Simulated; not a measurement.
# P6Zn6Sc2, a composed functional: a self-consistent calculation at fixed positions

Program: an electronic-structure code (development build), plane waves with its own PAW datasets. The cell is a known structure type with other elements put in, then strained and with its atoms displaced. It was generated, and needn't be a real material.

## Input

Lengths are in Å, energies in eV and positions fractional. Keys for the starting density, mixing and convergence are left out.

```yaml
crystal:
  lattice:
    - [1.985291, 3.437685, 0.007332]
    - [-1.98221, 3.435906, 0.002522]
    - [0.023753, 0.028096, 19.61172]
  atoms:
    - { symbol: P, position: [0.33863, 0.337853, 0.584126] }
    - { symbol: P, position: [0.639721, 0.623437, 0.087222] }
    - { symbol: P, position: [0.349298, 0.29369, 0.914659] }
    - { symbol: P, position: [0.660276, 0.668949, 0.417761] }
    - { symbol: Zn, position: [0.327678, 0.352313, 0.13602] }
    - { symbol: Zn, position: [0.626084, 0.688615, 0.625204] }
    - { symbol: Zn, position: [0.316796, 0.340584, 0.359322] }
    - { symbol: Zn, position: [0.720583, 0.594661, 0.868381] }
    - { symbol: Zn, position: [0.346743, 0.336345, 0.749779] }
    - { symbol: Zn, position: [0.659205, 0.663306, 0.255347] }
    - { symbol: P, position: [0.359081, 0.294491, 0.250035] }
    - { symbol: P, position: [0.638606, 0.695898, 0.750269] }
    - { symbol: Sc, position: [0.909176, 0.00625, 0.988525] }
    - { symbol: Sc, position: [0.00578, 0.964202, 0.499137] }
kpoints:
  mp_grid: { grid: [5, 5, 1], shift: [0.0, 0.0, 0.0] }
magnetization:
  spin_polarized: false
scf:
  occupations: { method: fermi_dirac }
  lower_state_search: "off"
hamiltonian:
  pseudopotentials: { kind: paw }
  xc: { exchange: { pbe: 0.43, slater: 0.57 }, correlation: pbe }
basis:
  ecutwfc: 420
```

## Result

- Free energy: -28130.2014 eV per cell, -2009.3001 eV per atom (its zero depends on the PAW datasets)
- Energy extrapolated to zero smearing: -28130.1753 eV per cell
- Valence electrons: 124
- k-points at the start of the run: 13
- Spin: not polarised

Electrons near each atom are the smooth valence density's integral over a sphere (radii in Å: P 1.39, Zn 1.40, Sc 1.40). The spheres may overlap, only waves up to 11 Å⁻¹ are summed, and the values aren't ionic charges.

| Atom | Electrons |
|---|---|
| P 1 | 4.56 |
| P 2 | 4.46 |
| P 3 | 4.64 |
| P 4 | 4.47 |
| Zn 5 | 11.44 |
| Zn 6 | 11.35 |
| Zn 7 | 11.38 |
| Zn 8 | 11.39 |
| Zn 9 | 11.51 |
| Zn 10 | 11.53 |
| P 11 | 5.03 |
| P 12 | 4.80 |
| Sc 13 | 9.45 |
| Sc 14 | 9.39 |

Long-wave Fourier components of the smooth valence density, as its integral over the cell times exp(-iG·r), in electrons:

| h k l | d, Å | Re | Im |
|---|---|---|---|
| 0 0 1 | 19.612 | -0.61 | -0.27 |
| 0 0 2 | 9.806 | -7.69 | 2.05 |
| 0 0 3 | 6.537 | 0.05 | 5.01 |
| 0 0 4 | 4.903 | -2.86 | -1.36 |
| 0 0 5 | 3.922 | -2.19 | 5.61 |
| 1 0 0 | 3.438 | -21.4 | 2.67 |
| 1 1 0 | 3.437 | -17.0 | 3.61 |
| 0 1 0 | 3.435 | -22.7 | -0.80 |
| 1 0 1 | 3.388 | -6.75 | 5.56 |
| 1 1 1 | 3.387 | 7.47 | 4.59 |
| 1 0 -1 | 3.384 | 10.0 | 4.62 |
| 0 1 -1 | 3.384 | 3.19 | -5.81 |
| 1 1 -1 | 3.384 | -6.54 | 1.06 |
| 0 1 1 | 3.383 | -8.58 | -4.29 |

This state isn't known to be the ground state.
